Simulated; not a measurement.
# Cu2FeHfS4, r2SCAN: a self-consistent calculation at fixed positions

Program: an electronic-structure code (development build), plane waves with its own PAW datasets. The cell is a known structure type with other elements put in, at an estimated volume. It was generated, and needn't be a real material.

## Input

Lengths are in Å, energies in eV and positions fractional. Keys for the starting density, mixing and convergence are left out.

```yaml
crystal:
  lattice:
    - [0.0, 5.315591, 0.0]
    - [5.315591, 0.0, 0.0]
    - [2.657795, 2.657795, -5.231216]
  atoms:
    - { symbol: Cu, position: [0.75, 0.25, 0.5] }
    - { symbol: Cu, position: [0.25, 0.75, 0.5] }
    - { symbol: Fe, position: [0.0, 0.0, 0.0] }
    - { symbol: Hf, position: [0.5, 0.5, 0.0] }
    - { symbol: S, position: [0.62593, 0.62593, 0.25976] }
    - { symbol: S, position: [0.37407, 0.88569, 0.74024] }
    - { symbol: S, position: [0.11431, 0.11431, 0.25976] }
    - { symbol: S, position: [0.88569, 0.37407, 0.74024] }
kpoints:
  mp_grid: { grid: [4, 4, 4], shift: [0.0, 0.0, 0.5] }
magnetization:
  spin_polarized: false
scf:
  occupations: { method: cold, width: 0.029 }
  lower_state_search: "off"
hamiltonian:
  pseudopotentials: { kind: paw }
  xc: r2scan
basis:
  ecutwfc: 500
```

## Result

- Free energy: -37109.0692 eV per cell, -4638.6337 eV per atom (its zero depends on the PAW datasets)
- Energy extrapolated to zero smearing: -37109.0687 eV per cell
- Valence electrons: 104
- k-points at the start of the run: 11
- Spin: not polarised

Electrons near each atom are the smooth valence density's integral over a sphere (radii in Å: Cu 1.40, Fe 1.40, Hf 1.40, S 1.32). The spheres may overlap, only waves up to 11 Å⁻¹ are summed, and the values aren't ionic charges.

| Atom | Electrons |
|---|---|
| Cu 1 | 18.90 |
| Cu 2 | 18.90 |
| Fe 3 | 15.81 |
| Hf 4 | 24.34 |
| S 5 | 5.63 |
| S 6 | 5.63 |
| S 7 | 5.63 |
| S 8 | 5.63 |

Long-wave Fourier components of the smooth valence density, as its integral over the cell times exp(-iG·r), in electrons:

| h k l | d, Å | Re | Im |
|---|---|---|---|
| 0 0 1 | 5.231 | 0.79 | 0.00 |
| 0 1 0 | 4.739 | -7.38 | 0.00 |
| 1 0 0 | 4.739 | -7.38 | 0.00 |
| 0 1 1 | 4.739 | -7.38 | 0.00 |
| 1 0 1 | 4.739 | -7.38 | 0.00 |
| 1 -1 0 | 3.759 | 0.67 | 0.00 |
| 1 1 1 | 3.759 | 0.67 | 0.00 |
| 1 1 0 | 3.053 | 58.4 | -10.9 |
| 1 1 2 | 3.053 | 58.4 | 10.9 |
| 1 -1 1 | 3.053 | 58.4 | -10.9 |
| 1 -1 -1 | 3.053 | 58.4 | 10.9 |
| 0 1 -1 | 2.916 | -6.10 | 0.00 |
| 1 0 2 | 2.916 | -6.10 | 0.00 |
| 1 0 -1 | 2.916 | -6.10 | 0.00 |

This state isn't known to be the ground state.
